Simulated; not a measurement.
# H5GeSrGaS4Li4, a composed functional: a self-consistent calculation at fixed positions

Program: an electronic-structure code (development build), plane waves with its own PAW datasets. The cell is a stack of two films. It was generated, and needn't be a real material.

## Input

Lengths are in Å, energies in eV and positions fractional. Keys for the starting density, mixing and convergence are left out.

```yaml
crystal:
  lattice:
    - [3.881017, 0.000673, -0.011852]
    - [-0.000918, -5.613701, -0.004317]
    - [-0.036316, 0.009697, 12.459413]
  atoms:
    - { symbol: H, position: [0.358731, 0.670287, 0.121097] }
    - { symbol: Ge, position: [0.801349, 0.166003, 0.226297] }
    - { symbol: Sr, position: [0.808585, 0.733434, 0.04563] }
    - { symbol: Ga, position: [0.278718, 0.274237, 0.140722] }
    - { symbol: H, position: [0.647625, 0.411301, 0.840799] }
    - { symbol: H, position: [0.699987, 0.429711, 0.519307] }
    - { symbol: H, position: [0.778874, 0.918268, 0.56372] }
    - { symbol: H, position: [0.542428, 0.940777, 0.891278] }
    - { symbol: S, position: [0.178495, 0.921737, 0.552365] }
    - { symbol: S, position: [0.191109, 0.911426, 0.888688] }
    - { symbol: S, position: [0.661541, 0.403512, 0.724624] }
    - { symbol: S, position: [0.650197, 0.414607, 0.392483] }
    - { symbol: Li, position: [0.19497, 0.68702, 0.393166] }
    - { symbol: Li, position: [0.178954, 0.159041, 0.726028] }
    - { symbol: Li, position: [0.174893, 0.169456, 0.397698] }
    - { symbol: Li, position: [0.1493, 0.656707, 0.727138] }
kpoints:
  mp_grid: { grid: [5, 3, 2], shift: [0.5, 0.5, 0.5] }
magnetization:
  spin_polarized: false
scf:
  occupations: { method: fermi_dirac }
  lower_state_search: "off"
hamiltonian:
  pseudopotentials: { kind: paw }
  xc:
    exchange: { pbe: { weight: 1.0, kappa: 0.972, mu: 0.1923 } }
    correlation: pbe
basis:
  ecutwfc: 420
```

## Result

- Free energy: -16078.4410 eV per cell, -1004.9026 eV per atom (its zero depends on the PAW datasets)
- Energy extrapolated to zero smearing: -16078.4214 eV per cell
- Valence electrons: 78
- k-points at the start of the run: 15
- Spin: not polarised

Electrons near each atom are the smooth valence density's integral over a sphere (radii in Å: H 0.66, Ge 1.40, Sr 1.40, Ga 1.40, S 1.32, Li 1.40). The spheres may overlap, only waves up to 11 Å⁻¹ are summed, and the values aren't ionic charges.

| Atom | Electrons |
|---|---|
| H 1 | 0.66 |
| Ge 2 | 13.10 |
| Sr 3 | 8.15 |
| Ga 4 | 12.14 |
| H 5 | 0.67 |
| H 6 | 0.60 |
| H 7 | 0.58 |
| H 8 | 0.74 |
| S 9 | 5.36 |
| S 10 | 5.55 |
| S 11 | 5.47 |
| S 12 | 5.40 |
| Li 13 | 2.74 |
| Li 14 | 2.91 |
| Li 15 | 3.01 |
| Li 16 | 2.84 |

Long-wave Fourier components of the smooth valence density, as its integral over the cell times exp(-iG·r), in electrons:

| h k l | d, Å | Re | Im |
|---|---|---|---|
| 0 0 1 | 12.459 | 7.41 | -15.0 |
| 0 0 2 | 6.230 | -8.86 | -11.3 |
| 0 1 0 | 5.614 | 3.71 | -14.1 |
| 0 1 -1 | 5.121 | 19.0 | 2.65 |
| 0 1 1 | 5.115 | -15.5 | -0.82 |
| 0 1 -2 | 4.173 | 8.69 | 20.8 |
| 0 1 2 | 4.167 | -8.06 | 19.9 |
| 0 0 3 | 4.153 | -9.90 | -6.95 |
| 1 0 0 | 3.881 | 4.77 | -1.00 |
| 1 0 -1 | 3.712 | -5.75 | 1.31 |
| 1 0 1 | 3.699 | 6.01 | -0.84 |
| 0 1 -3 | 3.341 | -7.52 | -3.60 |
| 0 1 3 | 3.336 | -3.61 | 28.6 |
| 1 0 -2 | 3.303 | 2.05 | -4.21 |

This state isn't known to be the ground state.
